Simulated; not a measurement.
# Mg2Sb2Eu, PBE: a self-consistent calculation at fixed positions

Program: an electronic-structure code (development build), plane waves with its own PAW datasets. The cell is strained, with displaced atoms. It was generated, and needn't be a real material.

## Input

Lengths are in Å, energies in eV and positions fractional. Keys for the starting density, mixing and convergence are left out.

```yaml
crystal:
  lattice:
    - [4.672478, -0.002778, 0.004798]
    - [-2.338645, 4.048093, -0.003937]
    - [0.007894, -0.002922, 7.697016]
  atoms:
    - { symbol: Mg, position: [0.297246, 0.639785, 0.612026] }
    - { symbol: Mg, position: [0.706391, 0.344749, 0.362999] }
    - { symbol: Sb, position: [0.659012, 0.350824, 0.786942] }
    - { symbol: Sb, position: [0.334673, 0.678308, 0.269598] }
    - { symbol: Eu, position: [0.950202, 0.981911, 0.998338] }
kpoints:
  mp_grid: { grid: [5, 5, 3], shift: [0.0, 0.5, 0.0] }
magnetization:
  spin_polarized: false
scf:
  occupations: { method: fermi_dirac }
  lower_state_search: "off"
hamiltonian:
  pseudopotentials: { kind: paw }
  xc: pbe
basis:
  ecutwfc: 420
```

## Result

- Free energy: -25579.3868 eV per cell, -5115.8774 eV per atom (its zero depends on the PAW datasets)
- Energy extrapolated to zero smearing: -25578.9163 eV per cell
- Valence electrons: 67
- k-points at the start of the run: 38
- Spin: not polarised

Electrons near each atom are the smooth valence density's integral over a sphere (radii in Å: Mg 1.40, Sb 1.40, Eu 1.40). The spheres may overlap, only waves up to 11 Å⁻¹ are summed, and the values aren't ionic charges.

| Atom | Electrons |
|---|---|
| Mg 1 | 8.90 |
| Mg 2 | 8.94 |
| Sb 3 | 13.24 |
| Sb 4 | 13.32 |
| Eu 5 | 14.74 |

Long-wave Fourier components of the smooth valence density, as its integral over the cell times exp(-iG·r), in electrons:

| h k l | d, Å | Re | Im |
|---|---|---|---|
| 0 0 1 | 7.697 | 3.62 | -1.11 |
| 1 -1 0 | 4.049 | -7.82 | 1.82 |
| 0 1 0 | 4.047 | -8.97 | 1.97 |
| 1 0 0 | 4.045 | -4.61 | 3.52 |
| 0 0 2 | 3.849 | -8.25 | 7.71 |
| 1 -1 1 | 3.586 | 26.3 | 1.11 |
| 0 1 -1 | 3.583 | 8.04 | -0.88 |
| 1 0 1 | 3.582 | 6.02 | 7.29 |
| 0 1 1 | 3.581 | 25.2 | -3.39 |
| 1 -1 -1 | 3.580 | 7.89 | -5.33 |
| 1 0 -1 | 3.578 | 19.8 | 7.27 |
| 1 -1 2 | 2.792 | 28.6 | 0.76 |
| 1 0 2 | 2.790 | 2.34 | -1.31 |
| 0 1 -2 | 2.790 | 4.89 | 3.89 |

This state isn't known to be the ground state.
